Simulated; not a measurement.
# InRb3F6, PBE: a self-consistent calculation at fixed positions

Program: an electronic-structure code (development build), plane waves with its own PAW datasets. The cell is a known structure type with other elements put in, then strained and with its atoms displaced. It was generated, and needn't be a real material.

## Input

Lengths are in Å, energies in eV and positions fractional. Keys for the starting density, mixing and convergence are left out.

```yaml
crystal:
  lattice:
    - [0.033678, 4.710753, 4.638273]
    - [4.684194, 0.03805, 4.6339]
    - [4.660845, 4.683031, 0.0614]
  atoms:
    - { symbol: In, position: [0.968033, 0.991294, 0.965883] }
    - { symbol: Rb, position: [0.504627, 0.479572, 0.515182] }
    - { symbol: Rb, position: [0.257013, 0.252933, 0.241602] }
    - { symbol: Rb, position: [0.765825, 0.748205, 0.791927] }
    - { symbol: F, position: [0.179556, 0.230431, 0.801657] }
    - { symbol: F, position: [0.758907, 0.773219, 0.208031] }
    - { symbol: F, position: [0.799448, 0.251261, 0.215666] }
    - { symbol: F, position: [0.254165, 0.736822, 0.803943] }
    - { symbol: F, position: [0.284716, 0.781602, 0.208425] }
    - { symbol: F, position: [0.754917, 0.237476, 0.764468] }
kpoints:
  mp_grid: { grid: [4, 4, 4], shift: [0.0, 0.0, 0.0] }
magnetization:
  spin_polarized: false
scf:
  occupations: { method: fermi_dirac }
  lower_state_search: "off"
hamiltonian:
  pseudopotentials: { kind: paw }
  xc: pbe
basis:
  ecutwfc: 420
```

## Result

- Free energy: -20258.2309 eV per cell, -2025.8231 eV per atom (its zero depends on the PAW datasets)
- Energy extrapolated to zero smearing: -20258.2309 eV per cell
- Valence electrons: 82
- k-points at the start of the run: 36
- Spin: not polarised

Electrons near each atom are the smooth valence density's integral over a sphere (radii in Å: In 1.40, Rb 1.40, F 0.96). The spheres may overlap, only waves up to 11 Å⁻¹ are summed, and the values aren't ionic charges.

| Atom | Electrons |
|---|---|
| In 1 | 11.71 |
| Rb 2 | 7.61 |
| Rb 3 | 7.43 |
| Rb 4 | 7.44 |
| F 5 | 6.68 |
| F 6 | 6.73 |
| F 7 | 6.66 |
| F 8 | 6.71 |
| F 9 | 6.65 |
| F 10 | 6.75 |

Long-wave Fourier components of the smooth valence density, as its integral over the cell times exp(-iG·r), in electrons:

| h k l | d, Å | Re | Im |
|---|---|---|---|
| 1 1 1 | 5.416 | 1.72 | 4.80 |
| 1 0 0 | 5.364 | 7.53 | 2.58 |
| 0 1 0 | 5.357 | 6.38 | -0.46 |
| 0 0 1 | 5.321 | 15.3 | 2.33 |
| 1 0 1 | 4.678 | 15.6 | 4.98 |
| 0 1 1 | 4.655 | 16.6 | 4.22 |
| 1 1 0 | 4.605 | 16.6 | -2.20 |
| 2 1 1 | 3.305 | 9.24 | -2.68 |
| 1 1 2 | 3.303 | 8.64 | 6.43 |
| 1 -1 0 | 3.296 | 10.2 | 5.28 |
| 1 2 1 | 3.294 | 9.24 | 1.32 |
| 0 1 -1 | 3.259 | 11.0 | 3.20 |
| 1 0 -1 | 3.254 | 12.5 | -2.88 |
| 2 1 2 | 2.831 | 5.52 | 4.34 |

This state isn't known to be the ground state.
